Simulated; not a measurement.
# Ir, a composed functional: a self-consistent calculation at fixed positions

Program: an electronic-structure code (development build), plane waves with its own PAW datasets. The system is an isolated atom, molecule or cluster in a periodic box.

## Input

Lengths are in Å, energies in eV and positions fractional. Keys for the starting density, mixing and convergence are left out.

```yaml
crystal:
  lattice:
    - [8.479075, 0.0, 0.0]
    - [0.0, 8.479075, 0.0]
    - [0.0, 0.0, 8.479075]
  atoms:
    - { symbol: Ir, position: [0.5, 0.5, 0.5], spin: 3.0 }
kpoints:
  mp_grid: { grid: [1, 1, 1], shift: [0.0, 0.0, 0.0] }
magnetization:
  spin_polarized: true
scf:
  occupations: { method: gaussian, width: 0.0395 }
hamiltonian:
  pseudopotentials: { kind: paw }
  xc: { exchange: { slater: 0.14, pbe: 0.86 }, correlation: pbe }
basis:
  ecutwfc: 420
```

## Result

- Free energy: -11876.8359 eV per cell, -11876.8359 eV per atom (its zero depends on the PAW datasets)
- Energy extrapolated to zero smearing: -11876.8356 eV per cell
- Valence electrons: 17
- k-points at the start of the run: 1 (the crystal's symmetry wasn't imposed)
- Spin: collinear
- Total spin moment of the cell: about 3.0 μB

Electrons near each atom are the smooth valence density's integral over a sphere (radii in Å: Ir 1.40). The spheres may overlap, only waves up to 11 Å⁻¹ are summed, and the values aren't ionic charges. The spin moments are the program's own, from other spheres that don't overlap.

| Atom | Electrons | Spin moment, μB |
|---|---|---|
| Ir 1 | 15.25 | 3.00 |

Long-wave Fourier components of the smooth valence density, as its integral over the cell times exp(-iG·r), in electrons:

| h k l | d, Å | Re | Im |
|---|---|---|---|
| 0 0 1 | 8.479 | -15.7 | 0.00 |
| 0 1 0 | 8.479 | -15.7 | 0.00 |
| 1 0 0 | 8.479 | -15.7 | 0.00 |
| 0 1 1 | 5.996 | 14.5 | 0.00 |
| 0 1 -1 | 5.996 | 14.7 | 0.00 |
| 1 0 1 | 5.996 | 14.5 | 0.00 |
| 1 0 -1 | 5.996 | 14.7 | 0.00 |
| 1 1 0 | 5.996 | 14.5 | 0.00 |
| 1 -1 0 | 5.996 | 14.7 | 0.00 |
| 1 1 1 | 4.895 | -13.4 | 0.00 |
| 1 1 -1 | 4.895 | -13.6 | 0.00 |
| 1 -1 1 | 4.895 | -13.7 | 0.00 |
| 1 -1 -1 | 4.895 | -13.7 | 0.00 |
| 0 0 2 | 4.239 | 12.7 | 0.00 |

This state isn't known to be the ground state.
